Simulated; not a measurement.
# C8Sc6Rh2, PBE: a self-consistent calculation at fixed positions

Program: an electronic-structure code (development build), plane waves with its own PAW datasets. The cell is disordered. It was generated, and needn't be a real material.

## Input

Lengths are in Å, energies in eV and positions fractional. Keys for the starting density, mixing and convergence are left out.

```yaml
crystal:
  lattice:
    - [5.752748, 0.060055, -0.157773]
    - [0.57522, 5.886551, -0.789797]
    - [-0.694267, -0.109307, 5.849461]
  atoms:
    - { symbol: C, position: [0.192199, 0.806355, 0.39918] }
    - { symbol: C, position: [0.954824, 0.204214, 0.951528] }
    - { symbol: C, position: [0.29802, 0.02203, 0.292953] }
    - { symbol: C, position: [0.947618, 0.79395, 0.573447] }
    - { symbol: Sc, position: [0.736164, 0.538935, 0.295111] }
    - { symbol: Sc, position: [0.951783, 0.47689, 0.736266] }
    - { symbol: Sc, position: [0.901055, 0.077048, 0.277444] }
    - { symbol: Sc, position: [0.234259, 0.379932, 0.202719] }
    - { symbol: C, position: [0.576782, 0.232805, 0.072636] }
    - { symbol: C, position: [0.649678, 0.424907, 0.919023] }
    - { symbol: C, position: [0.004286, 0.705305, 0.1628] }
    - { symbol: C, position: [0.552073, 0.78139, 0.057552] }
    - { symbol: Rh, position: [0.342359, 0.201323, 0.764046] }
    - { symbol: Rh, position: [0.602421, 0.945334, 0.517389] }
    - { symbol: Sc, position: [0.171604, 0.873425, 0.92531] }
    - { symbol: Sc, position: [0.440181, 0.585795, 0.632425] }
kpoints:
  mp_grid: { grid: [3, 3, 3], shift: [0.5, 0.0, 0.5] }
magnetization:
  spin_polarized: false
scf:
  occupations: { method: fermi_dirac }
  lower_state_search: "off"
hamiltonian:
  pseudopotentials: { kind: paw }
  xc: pbe
basis:
  ecutwfc: 420
```

## Result

- Free energy: -27614.9380 eV per cell, -1725.9336 eV per atom (its zero depends on the PAW datasets)
- Energy extrapolated to zero smearing: -27614.7899 eV per cell
- Valence electrons: 132
- k-points at the start of the run: 14
- Spin: not polarised

Electrons near each atom are the smooth valence density's integral over a sphere (radii in Å: C 1.06, Sc 1.40, Rh 1.40). The spheres may overlap, only waves up to 11 Å⁻¹ are summed, and the values aren't ionic charges.

| Atom | Electrons |
|---|---|
| C 1 | 3.82 |
| C 2 | 3.62 |
| C 3 | 3.76 |
| C 4 | 3.70 |
| Sc 5 | 10.26 |
| Sc 6 | 10.00 |
| Sc 7 | 10.11 |
| Sc 8 | 10.04 |
| C 9 | 3.77 |
| C 10 | 3.74 |
| C 11 | 3.82 |
| C 12 | 3.36 |
| Rh 13 | 16.46 |
| Rh 14 | 16.50 |
| Sc 15 | 10.17 |
| Sc 16 | 9.98 |

Long-wave Fourier components of the smooth valence density, as its integral over the cell times exp(-iG·r), in electrons:

| h k l | d, Å | Re | Im |
|---|---|---|---|
| 0 1 0 | 5.866 | 3.99 | -3.09 |
| 0 0 1 | 5.765 | -5.82 | 2.95 |
| 1 0 0 | 5.672 | -5.82 | -5.77 |
| 0 1 -1 | 4.453 | -10.4 | -9.17 |
| 1 0 -1 | 4.335 | -0.82 | -1.69 |
| 1 1 0 | 4.272 | -11.9 | -1.53 |
| 1 -1 0 | 3.907 | 3.94 | -5.38 |
| 0 1 1 | 3.838 | -1.50 | -14.0 |
| 1 1 -1 | 3.829 | 11.3 | 5.64 |
| 1 0 1 | 3.804 | 22.8 | -20.5 |
| 1 -1 1 | 3.248 | 10.8 | -17.5 |
| 1 -1 -1 | 3.221 | -6.14 | -10.2 |
| 1 1 1 | 3.138 | 10.1 | -13.0 |
| 0 2 0 | 2.933 | 9.45 | 2.93 |

This state isn't known to be the ground state.
